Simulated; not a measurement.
# NaFeZr2F11, PBE: a self-consistent calculation at fixed positions

Program: an electronic-structure code (development build), plane waves with its own PAW datasets. The cell is strained, with displaced atoms. It was generated, and needn't be a real material.

## Input

Lengths are in Å, energies in eV and positions fractional. Keys for the starting density, mixing and convergence are left out.

```yaml
crystal:
  lattice:
    - [4.61006, 3.4207, -0.002447]
    - [4.599386, -3.406329, -0.004948]
    - [3.485939, 0.002847, -7.056606]
  atoms:
    - { symbol: Na, position: [0.008614, 0.005539, 0.994565] }
    - { symbol: Fe, position: [0.000902, 0.999567, 0.500338] }
    - { symbol: Zr, position: [0.496031, 0.50199, 0.776907] }
    - { symbol: Zr, position: [0.49305, 0.495391, 0.234578] }
    - { symbol: F, position: [0.527034, 0.493602, 0.48396] }
    - { symbol: F, position: [0.297679, 0.687569, 0.011624] }
    - { symbol: F, position: [0.668774, 0.319604, 0.009503] }
    - { symbol: F, position: [0.26466, 0.215356, 0.347063] }
    - { symbol: F, position: [0.750639, 0.739756, 0.655699] }
    - { symbol: F, position: [0.260402, 0.264996, 0.902283] }
    - { symbol: F, position: [0.757562, 0.736521, 0.095275] }
    - { symbol: F, position: [0.225134, 0.795662, 0.689956] }
    - { symbol: F, position: [0.195031, 0.800896, 0.303606] }
    - { symbol: F, position: [0.773738, 0.190127, 0.318387] }
    - { symbol: F, position: [0.813069, 0.215459, 0.682635] }
kpoints:
  mp_grid: { grid: [4, 4, 3], shift: [0.5, 0.5, 0.0] }
magnetization:
  spin_polarized: false
scf:
  occupations: { method: fermi_dirac }
  lower_state_search: "off"
hamiltonian:
  pseudopotentials: { kind: paw }
  xc: pbe
basis:
  ecutwfc: 420
```

## Result

- Free energy: -23242.6945 eV per cell, -1549.5130 eV per atom (its zero depends on the PAW datasets)
- Energy extrapolated to zero smearing: -23242.6632 eV per cell
- Valence electrons: 126
- k-points at the start of the run: 24
- Spin: not polarised

Electrons near each atom are the smooth valence density's integral over a sphere (radii in Å: Na 1.40, Fe 1.40, Zr 1.40, F 0.96). The spheres may overlap, only waves up to 11 Å⁻¹ are summed, and the values aren't ionic charges.

| Atom | Electrons |
|---|---|
| Na 1 | 8.52 |
| Fe 2 | 15.45 |
| Zr 3 | 10.17 |
| Zr 4 | 10.10 |
| F 5 | 6.74 |
| F 6 | 6.74 |
| F 7 | 6.75 |
| F 8 | 6.71 |
| F 9 | 6.71 |
| F 10 | 6.74 |
| F 11 | 6.70 |
| F 12 | 6.72 |
| F 13 | 6.70 |
| F 14 | 6.71 |
| F 15 | 6.70 |

Long-wave Fourier components of the smooth valence density, as its integral over the cell times exp(-iG·r), in electrons:

| h k l | d, Å | Re | Im |
|---|---|---|---|
| 0 0 1 | 7.054 | -3.89 | -1.35 |
| 1 0 0 | 5.269 | -1.35 | -0.55 |
| 0 1 0 | 5.253 | -0.07 | -0.31 |
| 1 0 1 | 4.944 | -12.0 | -0.94 |
| 0 1 1 | 4.934 | -14.5 | -0.32 |
| 1 1 1 | 4.548 | -7.48 | 1.33 |
| 1 1 0 | 4.127 | 53.7 | -0.59 |
| 1 0 -1 | 3.744 | -5.49 | -4.05 |
| 0 1 -1 | 3.737 | -7.29 | 2.12 |
| 1 1 2 | 3.577 | 4.45 | 0.56 |
| 0 0 2 | 3.527 | 7.00 | 0.83 |
| 1 -1 0 | 3.413 | 33.1 | -4.69 |
| 1 0 2 | 3.410 | 37.8 | -1.03 |
| 0 1 2 | 3.408 | 37.7 | -0.24 |

This state isn't known to be the ground state.
